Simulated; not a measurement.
# V4C4, a composed functional: a self-consistent calculation at fixed positions

Program: an electronic-structure code (development build), plane waves with its own PAW datasets. The cell is strained, with displaced atoms. It was generated, and needn't be a real material.

## Input

Lengths are in Å, energies in eV and positions fractional. Keys for the starting density, mixing and convergence are left out.

```yaml
crystal:
  lattice:
    - [-2.133049, 2.115248, 4.218405]
    - [2.186915, -2.193131, 4.284279]
    - [2.197725, 2.191932, -0.006004]
  atoms:
    - { symbol: V, position: [0.015946, 0.028717, 0.99903] }
    - { symbol: V, position: [0.042703, 0.55047, 0.430099] }
    - { symbol: V, position: [0.498748, 0.977526, 0.564205] }
    - { symbol: V, position: [0.421718, 0.567752, 0.985283] }
    - { symbol: C, position: [0.234096, 0.221667, 0.92821] }
    - { symbol: C, position: [0.246927, 0.826256, 0.569249] }
    - { symbol: C, position: [0.792233, 0.23128, 0.485266] }
    - { symbol: C, position: [0.724906, 0.754322, 0.109652] }
kpoints:
  mp_grid: { grid: [2, 2, 4], shift: [0, 0, 0] }
magnetization:
  spin_polarized: false
scf:
  occupations: { method: cold, width: 0.1829 }
hamiltonian:
  pseudopotentials: { kind: paw }
  xc: { preset: r2scan0, exx: 0.18 }
basis:
  ecutwfc: 500
```

## Result

The hybrid ran on the mesh above. Its free energy and density were then corrected to a 4×4×6 mesh, by adding the change that an r2SCAN run showed between the two meshes.

- Free energy: -12666.1399 eV per cell, -1583.2675 eV per atom (its zero depends on the PAW datasets)
- Valence electrons: 68
- k-points at the start of the run: 12
- Spin: not polarised

Electrons near each atom are the smooth valence density's integral over a sphere (radii in Å: V 1.40, C 1.06). The spheres may overlap, only waves up to 11 Å⁻¹ are summed, and the values aren't ionic charges.

| Atom | Electrons |
|---|---|
| V 1 | 13.49 |
| V 2 | 12.66 |
| V 3 | 13.34 |
| V 4 | 12.72 |
| C 5 | 4.07 |
| C 6 | 4.44 |
| C 7 | 3.67 |
| C 8 | 3.92 |

Long-wave Fourier components of the smooth valence density, as the integral over the cell of the density times exp(-iG·r), in electrons:

| h k l | d, Å | Re | Im |
|---|---|---|---|
| 0 1 0 | 5.008 | 3.80 | 7.16 |
| 1 0 0 | 4.906 | 1.59 | -9.23 |
| 1 1 0 | 4.251 | 1.20 | -1.15 |
| 0 0 1 | 3.104 | 0.94 | 0.89 |
| 1 -1 0 | 3.050 | -2.91 | 8.13 |
| 0 1 -1 | 2.638 | -2.09 | -7.25 |
| 0 1 1 | 2.638 | 0.98 | 4.65 |
| 1 0 -1 | 2.628 | -2.10 | 3.58 |
| 1 0 1 | 2.618 | 3.42 | -9.11 |
| 1 2 0 | 2.592 | -1.92 | -9.63 |
| 2 1 0 | 2.549 | 2.85 | -0.06 |
| 1 1 -1 | 2.511 | 16.8 | -5.21 |
| 0 2 0 | 2.504 | 17.3 | -9.75 |
| 1 1 1 | 2.502 | 21.9 | -2.26 |

This state isn't known to be the ground state.
